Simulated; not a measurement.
# Bi16S11, a composed functional: a self-consistent calculation at fixed positions

Program: an electronic-structure code (development build), plane waves with its own PAW datasets. The cell is a crystal's, with a point defect. It was generated, and needn't be a real material.

## Input

Lengths are in Å, energies in eV and positions fractional. Keys for the starting density, mixing and convergence are left out.

```yaml
crystal:
  lattice:
    - [6.131375, 3.688219, 0.183227]
    - [-4.119124, 7.431069, -0.099241]
    - [2.410269, 1.260633, 13.220192]
  atoms:
    - { symbol: Bi, position: [0.331211, 0.725206, 0.417014] }
    - { symbol: Bi, position: [0.35056, 0.236478, 0.442844] }
    - { symbol: Bi, position: [0.821931, 0.005341, 0.438242] }
    - { symbol: Bi, position: [0.859942, 0.501459, 0.410307] }
    - { symbol: Bi, position: [0.161647, 0.514803, 0.566996] }
    - { symbol: Bi, position: [0.113989, 0.991991, 0.563931] }
    - { symbol: Bi, position: [0.687778, 0.760875, 0.563043] }
    - { symbol: Bi, position: [0.609332, 0.282742, 0.571435] }
    - { symbol: Bi, position: [0.21837, 0.272148, 0.875118] }
    - { symbol: Bi, position: [0.193899, 0.789152, 0.873299] }
    - { symbol: Bi, position: [0.701812, 0.994529, 0.859638] }
    - { symbol: Bi, position: [0.713956, 0.47779, 0.88395] }
    - { symbol: Bi, position: [0.261643, 0.500828, 0.155003] }
    - { symbol: Bi, position: [0.323141, 0.024137, 0.141314] }
    - { symbol: Bi, position: [0.761742, 0.269674, 0.147897] }
    - { symbol: Bi, position: [0.796022, 0.7491, 0.140418] }
    - { symbol: S, position: [0.002905, 0.962121, 0.996712] }
    - { symbol: S, position: [0.980819, 0.47927, 0.005701] }
    - { symbol: S, position: [0.499381, 0.770151, 0.011478] }
    - { symbol: S, position: [0.083248, 0.277405, 0.285339] }
    - { symbol: S, position: [0.109698, 0.736646, 0.256313] }
    - { symbol: S, position: [0.540128, 0.015963, 0.297372] }
    - { symbol: S, position: [0.554933, 0.518409, 0.274376] }
    - { symbol: S, position: [0.421221, 0.52422, 0.715581] }
    - { symbol: S, position: [0.433085, 0.979846, 0.715044] }
    - { symbol: S, position: [0.928863, 0.234241, 0.729381] }
    - { symbol: S, position: [0.932897, 0.74918, 0.73647] }
kpoints:
  mp_grid: { grid: [3, 2, 2], shift: [0.0, 0.0, 0.5] }
magnetization:
  spin_polarized: false
scf:
  occupations: { method: fermi_dirac, width: 0.0317 }
  lower_state_search: "off"
hamiltonian:
  pseudopotentials: { kind: paw }
  xc:
    exchange: { pbe: { weight: 1.0, kappa: 0.997, mu: 0.2408 } }
    correlation: { pbe: { weight: 1.0, beta: 0.062 } }
total_charge: 1
basis:
  ecutwfc: 420
```

## Result

- Free energy: -209092.9328 eV per cell, -7744.1827 eV per atom (its zero depends on the PAW datasets)
- Energy extrapolated to zero smearing: -209092.9082 eV per cell
- Valence electrons: 305
- k-points at the start of the run: 6
- Spin: not polarised

Electrons near each atom are the smooth valence density's integral over a sphere (radii in Å: Bi 1.40, S 1.32). The spheres may overlap, only waves up to 11 Å⁻¹ are summed, and the values aren't ionic charges.

| Atom | Electrons |
|---|---|
| Bi 1 | 12.81 |
| Bi 2 | 12.88 |
| Bi 3 | 12.88 |
| Bi 4 | 12.75 |
| Bi 5 | 12.80 |
| Bi 6 | 12.78 |
| Bi 7 | 12.79 |
| Bi 8 | 12.79 |
| Bi 9 | 12.56 |
| Bi 10 | 12.70 |
| Bi 11 | 12.53 |
| Bi 12 | 12.55 |
| Bi 13 | 12.69 |
| Bi 14 | 12.57 |
| Bi 15 | 12.58 |
| Bi 16 | 12.56 |
| S 17 | 5.34 |
| S 18 | 5.23 |
| S 19 | 5.17 |
| S 20 | 5.16 |
| S 21 | 5.24 |
| S 22 | 5.12 |
| S 23 | 5.17 |
| S 24 | 5.07 |
| S 25 | 5.06 |
| S 26 | 5.05 |
| S 27 | 5.09 |

Long-wave Fourier components of the smooth valence density, as its integral over the cell times exp(-iG·r), in electrons:

| h k l | d, Å | Re | Im |
|---|---|---|---|
| 0 0 1 | 13.143 | -19.8 | -6.92 |
| 0 1 0 | 8.489 | -3.37 | 5.75 |
| 0 1 -1 | 7.213 | 0.62 | -4.65 |
| 0 1 1 | 7.051 | 0.29 | 11.9 |
| 1 0 0 | 6.966 | 3.53 | -1.05 |
| 1 0 1 | 6.830 | 2.32 | 4.82 |
| 0 0 2 | 6.572 | 27.8 | 3.32 |
| 1 0 -1 | 5.648 | 6.97 | -1.38 |
| 1 1 0 | 5.494 | -4.52 | 8.74 |
| 1 0 2 | 5.436 | 6.24 | 5.42 |
| 1 1 1 | 5.391 | -6.28 | -7.42 |
| 1 -1 0 | 5.283 | -3.38 | -3.68 |
| 0 1 -2 | 5.260 | 2.19 | 1.47 |
| 1 -1 1 | 5.255 | -6.23 | 7.16 |

This state isn't known to be the ground state.
